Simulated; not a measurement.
# B4Te4La2, a composed functional: a self-consistent calculation at fixed positions

Program: an electronic-structure code (development build), plane waves with its own PAW datasets. The cell is a known structure type with other elements put in, at an estimated volume. It was generated, and needn't be a real material.

## Input

Lengths are in Å, energies in eV and positions fractional. Keys for the starting density, mixing and convergence are left out.

```yaml
crystal:
  lattice:
    - [0.0, 4.353926, 0.0]
    - [4.449128, 0.0, 0.0]
    - [2.224564, 2.176963, -11.048774]
  atoms:
    - { symbol: B, position: [0.606, 0.356, 0.288] }
    - { symbol: B, position: [0.394, 0.644, 0.712] }
    - { symbol: Te, position: [0.9629, 0.7129, 0.5742] }
    - { symbol: Te, position: [0.0371, 0.2871, 0.4258] }
    - { symbol: Te, position: [0.4619, 0.2119, 0.5762] }
    - { symbol: Te, position: [0.5381, 0.7881, 0.4238] }
    - { symbol: La, position: [0.165, 0.915, 0.17] }
    - { symbol: La, position: [0.835, 0.085, 0.83] }
    - { symbol: B, position: [0.716, 0.466, 0.068] }
    - { symbol: B, position: [0.284, 0.534, 0.932] }
kpoints:
  mp_grid: { grid: [3, 3, 1], shift: [0, 0, 0] }
magnetization:
  spin_polarized: false
scf:
  occupations: { method: fermi_dirac, width: 0.12 }
hamiltonian:
  pseudopotentials: { kind: paw }
  xc: { preset: r2scan0, exx: 0.398 }
basis:
  ecutwfc: 500
```

## Result

The hybrid ran on the mesh above. Its free energy and density were then corrected to a 4×4×2 mesh, by adding the change that an r2SCAN run showed between the two meshes.

- Free energy: -41120.3216 eV per cell, -4112.0322 eV per atom (its zero depends on the PAW datasets)
- Valence electrons: 98
- k-points at the start of the run: 5
- Spin: not polarised

Electrons near each atom are the smooth valence density's integral over a sphere (radii in Å: B 1.15, Te 1.40, La 1.40). The spheres may overlap, only waves up to 11 Å⁻¹ are summed, and the values aren't ionic charges.

| Atom | Electrons |
|---|---|
| B 1 | 2.28 |
| B 2 | 2.28 |
| Te 3 | 14.40 |
| Te 4 | 14.40 |
| Te 5 | 14.43 |
| Te 6 | 14.43 |
| La 7 | 7.96 |
| La 8 | 7.96 |
| B 9 | 2.07 |
| B 10 | 2.07 |

Long-wave Fourier components of the smooth valence density, as its integral over the cell times exp(-iG·r), in electrons:

| h k l | d, Å | Re | Im |
|---|---|---|---|
| 0 0 1 | 11.049 | -40.8 | 0.00 |
| 0 0 2 | 5.524 | 22.0 | 0.00 |
| 0 1 0 | 4.362 | 4.58 | 0.00 |
| 0 1 1 | 4.362 | 4.58 | 0.00 |
| 1 0 0 | 4.272 | 2.30 | 0.00 |
| 1 0 1 | 4.272 | -2.31 | 0.00 |
| 0 1 2 | 3.808 | -0.22 | 0.00 |
| 0 1 -1 | 3.808 | -0.21 | 0.00 |
| 1 0 2 | 3.748 | -6.71 | 0.00 |
| 1 0 -1 | 3.748 | 6.69 | 0.00 |
| 0 0 3 | 3.683 | -13.9 | 0.00 |
| 0 1 3 | 3.135 | -7.89 | 0.00 |
| 0 1 -2 | 3.135 | -7.87 | 0.00 |
| 1 0 3 | 3.102 | -4.41 | 0.00 |

This state isn't known to be the ground state.
